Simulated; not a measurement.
# PrAl3, PBE: a self-consistent calculation at fixed positions

Program: an electronic-structure code (development build), plane waves with its own PAW datasets. The cell is a known structure type with other elements put in, then strained and with its atoms displaced. It was generated, and needn't be a real material.

## Input

Lengths are in Å, energies in eV and positions fractional. Keys for the starting density, mixing and convergence are left out.

```yaml
crystal:
  lattice:
    - [4.073804, 0.012374, -0.000162]
    - [0.012374, 4.078535, -0.013458]
    - [-0.000162, -0.013458, 4.106786]
  atoms:
    - { symbol: Pr, position: [0.984044, 0.998182, 0.015182] }
    - { symbol: Al, position: [0.010974, 0.483821, 0.501755] }
    - { symbol: Al, position: [0.495306, 0.009419, 0.526147] }
    - { symbol: Al, position: [0.487366, 0.491115, 0.041819] }
kpoints:
  mp_grid: { grid: [5, 5, 5], shift: [0.0, 0.5, 0.5] }
magnetization:
  spin_polarized: true
scf:
  occupations: { method: fermi_dirac, width: 0.0221 }
hamiltonian:
  pseudopotentials: { kind: paw }
  xc: pbe
basis:
  ecutwfc: 420
```

## Result

- Free energy: -8547.7258 eV per cell, -2136.9315 eV per atom (its zero depends on the PAW datasets)
- Energy extrapolated to zero smearing: -8547.7208 eV per cell
- Valence electrons: 22
- k-points at the start of the run: 63
- Spin: collinear
- Total spin moment of the cell: about 2.0 μB

Electrons near each atom are the smooth valence density's integral over a sphere (radii in Å: Pr 1.40, Al 1.40). The spheres may overlap, only waves up to 11 Å⁻¹ are summed, and the values aren't ionic charges. The spin moments are the program's own, from other spheres that don't overlap.

| Atom | Electrons | Spin moment, μB |
|---|---|---|
| Pr 1 | 10.86 | 1.74 |
| Al 2 | 2.31 | 0.04 |
| Al 3 | 2.31 | 0.03 |
| Al 4 | 2.32 | 0.03 |

Long-wave Fourier components of the smooth valence density, as its integral over the cell times exp(-iG·r), in electrons:

| h k l | d, Å | Re | Im |
|---|---|---|---|
| 0 0 1 | 4.107 | 6.80 | -0.90 |
| 0 1 0 | 4.078 | 6.83 | -0.20 |
| 1 0 0 | 4.074 | 6.77 | 0.58 |
| 0 1 -1 | 2.903 | 4.81 | 0.41 |
| 1 0 -1 | 2.892 | 4.71 | 0.99 |
| 1 0 1 | 2.892 | 4.79 | 0.07 |
| 1 1 0 | 2.891 | 4.74 | 0.64 |
| 0 1 1 | 2.884 | 4.77 | -0.19 |
| 1 -1 0 | 2.873 | 4.73 | 0.51 |
| 1 1 -1 | 2.369 | 3.63 | 0.76 |
| 1 -1 1 | 2.360 | 3.66 | -0.04 |
| 1 1 1 | 2.359 | 3.66 | 0.05 |
| 1 -1 -1 | 2.349 | 3.53 | 0.65 |
| 0 0 2 | 2.053 | 2.13 | -0.39 |

This state isn't known to be the ground state. An open f shell has many self-consistent states, and a run often ends in a higher one.
